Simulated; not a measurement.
# YbAs, PBE: a self-consistent calculation at fixed positions

Program: an electronic-structure code (development build), plane waves with its own PAW datasets. The cell matches entry 9008770 of the Crystallography Open Database, at 0.995 times its volume per atom.

## Input

Lengths are in Å, energies in eV and positions fractional. Keys for the starting density, mixing and convergence are left out.

```yaml
crystal:
  lattice:
    - [0.0, 2.844553, 2.844553]
    - [2.844553, 0.0, 2.844553]
    - [2.844553, 2.844553, 0.0]
  atoms:
    - { symbol: Yb, position: [0.0, 0.0, 0.0] }
    - { symbol: As, position: [0.5, 0.5, 0.5] }
kpoints:
  mp_grid: { grid: [6, 6, 6], shift: [0.0, 0.0, 0.0] }
magnetization:
  spin_polarized: false
scf:
  occupations: { method: fermi_dirac }
  lower_state_search: "off"
hamiltonian:
  pseudopotentials: { kind: paw }
  xc: pbe
basis:
  ecutwfc: 420
```

## Result

- Free energy: -18653.4588 eV per cell, -9326.7294 eV per atom (its zero depends on the PAW datasets)
- Energy extrapolated to zero smearing: -18653.3916 eV per cell
- Valence electrons: 39
- k-points at the start of the run: 16
- Spin: not polarised

Electrons near each atom are the smooth valence density's integral over a sphere (radii in Å: Yb 1.40, As 1.40). The spheres may overlap, only waves up to 11 Å⁻¹ are summed, and the values aren't ionic charges.

| Atom | Electrons |
|---|---|
| Yb 1 | 22.06 |
| As 2 | 14.24 |

Long-wave Fourier components of the smooth valence density, as its integral over the cell times exp(-iG·r), in electrons:

| h k l | d, Å | Re | Im |
|---|---|---|---|
| 0 0 1 | 3.285 | 6.53 | 0.00 |
| 0 1 0 | 3.285 | 6.53 | 0.00 |
| 1 0 0 | 3.285 | 6.53 | 0.00 |
| 1 1 1 | 3.285 | 6.53 | 0.00 |
| 0 1 1 | 2.845 | 25.6 | 0.00 |
| 1 0 1 | 2.845 | 25.6 | 0.00 |
| 1 1 0 | 2.845 | 25.6 | 0.00 |
| 0 1 -1 | 2.011 | 19.1 | 0.00 |
| 1 0 -1 | 2.011 | 19.1 | 0.00 |
| 1 1 2 | 2.011 | 19.1 | 0.00 |
| 1 2 1 | 2.011 | 19.1 | 0.00 |
| 1 -1 0 | 2.011 | 19.1 | 0.00 |
| 2 1 1 | 2.011 | 19.1 | 0.00 |
| 0 1 2 | 1.715 | 3.86 | 0.00 |

This state isn't known to be the ground state.
